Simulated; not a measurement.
# Ta2Te6Fe2Co, a composed functional +U: a self-consistent calculation at fixed positions

Program: an electronic-structure code (development build), plane waves with its own PAW datasets. The cell is a crystal's, with a point defect. It was generated, and needn't be a real material.

## Input

Lengths are in Å, energies in eV and positions fractional. Keys for the starting density, mixing and convergence are left out.

```yaml
crystal:
  lattice:
    - [7.366789, 0.054991, -0.002727]
    - [0.026913, 3.662675, -0.055544]
    - [-3.256618, -0.168528, 9.789998]
  atoms:
    - { symbol: Ta, position: [0.315137, 0.30578, 0.326358] }
    - { symbol: Ta, position: [0.668924, 0.890484, 0.695881] }
    - { symbol: Te, position: [0.94631, 0.331474, 0.210585] }
    - { symbol: Te, position: [0.085271, 0.841616, 0.836055] }
    - { symbol: Te, position: [0.528415, 0.860508, 0.166693] }
    - { symbol: Te, position: [0.525333, 0.34785, 0.85721] }
    - { symbol: Te, position: [0.744619, 0.482157, 0.496489] }
    - { symbol: Te, position: [0.265807, 0.83258, 0.491988] }
    - { symbol: Fe, position: [0.13536, 0.882555, 0.07284] }
    - { symbol: Fe, position: [0.879474, 0.440909, 0.921981] }
    - { symbol: Co, position: [0.031047, 0.281824, 0.458762] }
kpoints:
  mp_grid: { grid: [3, 5, 2], shift: [0.0, 0.5, 0.5] }
magnetization:
  spin_polarized: false
scf:
  occupations: { method: gaussian, width: 0.0225 }
  lower_state_search: "off"
hamiltonian:
  pseudopotentials: { kind: paw }
  xc: { exchange: { b88: 0.18, rpbe: 0.82 }, correlation: lyp }
  hubbard:
    projectors: all-electron-ortho-atomic
    sites: [{ species: Ta, l: d, u_eff: 2.94 }]
basis:
  ecutwfc: 420
```

## Result

- Free energy: -75888.6211 eV per cell, -6898.9656 eV per atom (its zero depends on the PAW datasets)
- Energy extrapolated to zero smearing: -75888.6177 eV per cell
- Valence electrons: 171
- k-points at the start of the run: 15
- Spin: not polarised

Electrons near each atom are the smooth valence density's integral over a sphere (radii in Å: Ta 1.40, Te 1.40, Fe 1.40, Co 1.39). The spheres may overlap, only waves up to 11 Å⁻¹ are summed, and the values aren't ionic charges.

| Atom | Electrons |
|---|---|
| Ta 1 | 11.21 |
| Ta 2 | 10.96 |
| Te 3 | 14.25 |
| Te 4 | 14.25 |
| Te 5 | 14.06 |
| Te 6 | 14.20 |
| Te 7 | 14.28 |
| Te 8 | 14.52 |
| Fe 9 | 15.63 |
| Fe 10 | 15.64 |
| Co 11 | 17.04 |

Eigenvalues of the Hubbard occupation matrices (for one spin):

- Ta 1 5d: 0.30 0.36 0.43 0.48 0.53
- Ta 2 5d: 0.31 0.33 0.42 0.45 0.49

Long-wave Fourier components of the smooth valence density, as its integral over the cell times exp(-iG·r), in electrons:

| h k l | d, Å | Re | Im |
|---|---|---|---|
| 0 0 1 | 9.786 | 0.27 | -7.15 |
| 1 0 0 | 6.989 | 22.1 | -2.26 |
| 1 0 -1 | 6.792 | 20.8 | 9.14 |
| 1 0 1 | 4.991 | -13.9 | -2.15 |
| 0 0 2 | 4.893 | 15.2 | 18.3 |
| 1 0 -2 | 4.779 | 15.4 | -17.7 |
| 2 0 -1 | 3.680 | 15.9 | 0.86 |
| 0 1 0 | 3.661 | -5.91 | -4.69 |
| 1 0 2 | 3.520 | 23.2 | 3.31 |
| 2 0 0 | 3.495 | 14.7 | -14.4 |
| 0 1 -1 | 3.463 | 17.3 | 12.7 |
| 0 1 1 | 3.396 | -4.28 | 9.21 |
| 2 0 -2 | 3.396 | -6.31 | -7.25 |
| 1 0 -3 | 3.395 | 11.2 | 2.38 |

This state isn't known to be the ground state.
